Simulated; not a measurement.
# CuCd2Pr, PBE: a self-consistent calculation at fixed positions

Program: an electronic-structure code (development build), plane waves with its own PAW datasets. The cell is a known structure type with other elements put in, then strained and with its atoms displaced. It was generated, and needn't be a real material.

## Input

Lengths are in Å, energies in eV and positions fractional. Keys for the starting density, mixing and convergence are left out.

```yaml
crystal:
  lattice:
    - [-0.116178, 3.272144, 3.190077]
    - [3.169155, -0.058985, 3.132884]
    - [3.212822, 3.258618, -0.102652]
  atoms:
    - { symbol: Cu, position: [0.976512, 0.045143, 0.00598] }
    - { symbol: Cd, position: [0.268277, 0.236499, 0.256974] }
    - { symbol: Cd, position: [0.769359, 0.748697, 0.725552] }
    - { symbol: Pr, position: [0.510868, 0.508278, 0.507041] }
kpoints:
  mp_grid: { grid: [5, 5, 5], shift: [0.5, 0.0, 0.0] }
magnetization:
  spin_polarized: false
scf:
  occupations: { method: gaussian, width: 0.0574 }
  lower_state_search: "off"
hamiltonian:
  pseudopotentials: { kind: paw }
  xc: pbe
basis:
  ecutwfc: 420
```

## Result

- Free energy: -30066.4527 eV per cell, -7516.6132 eV per atom (its zero depends on the PAW datasets)
- Energy extrapolated to zero smearing: -30066.4444 eV per cell
- Valence electrons: 72
- k-points at the start of the run: 63
- Spin: not polarised

Electrons near each atom are the smooth valence density's integral over a sphere (radii in Å: Cu 1.40, Cd 1.40, Pr 1.40). The spheres may overlap, only waves up to 11 Å⁻¹ are summed, and the values aren't ionic charges.

| Atom | Electrons |
|---|---|
| Cu 1 | 18.59 |
| Cd 2 | 19.15 |
| Cd 3 | 19.17 |
| Pr 4 | 10.82 |

Long-wave Fourier components of the smooth valence density, as its integral over the cell times exp(-iG·r), in electrons:

| h k l | d, Å | Re | Im |
|---|---|---|---|
| 1 0 0 | 3.826 | 8.44 | 2.86 |
| 0 0 1 | 3.806 | 5.47 | -0.43 |
| 0 1 0 | 3.735 | 9.10 | -4.02 |
| 1 1 1 | 3.647 | 10.2 | -1.58 |
| 1 0 1 | 3.294 | -6.98 | 2.75 |
| 0 1 1 | 3.245 | -7.60 | -8.23 |
| 1 1 0 | 3.210 | -7.07 | -0.77 |
| 1 0 -1 | 2.341 | 37.5 | -1.49 |
| 1 -1 0 | 2.338 | 36.6 | 1.67 |
| 0 1 -1 | 2.316 | 37.1 | -3.28 |
| 1 1 2 | 2.286 | 36.6 | -2.51 |
| 2 1 1 | 2.282 | 36.8 | -3.96 |
| 1 2 1 | 2.228 | 34.8 | -5.48 |
| 1 -1 -1 | 1.995 | 6.58 | 5.29 |

This state isn't known to be the ground state.
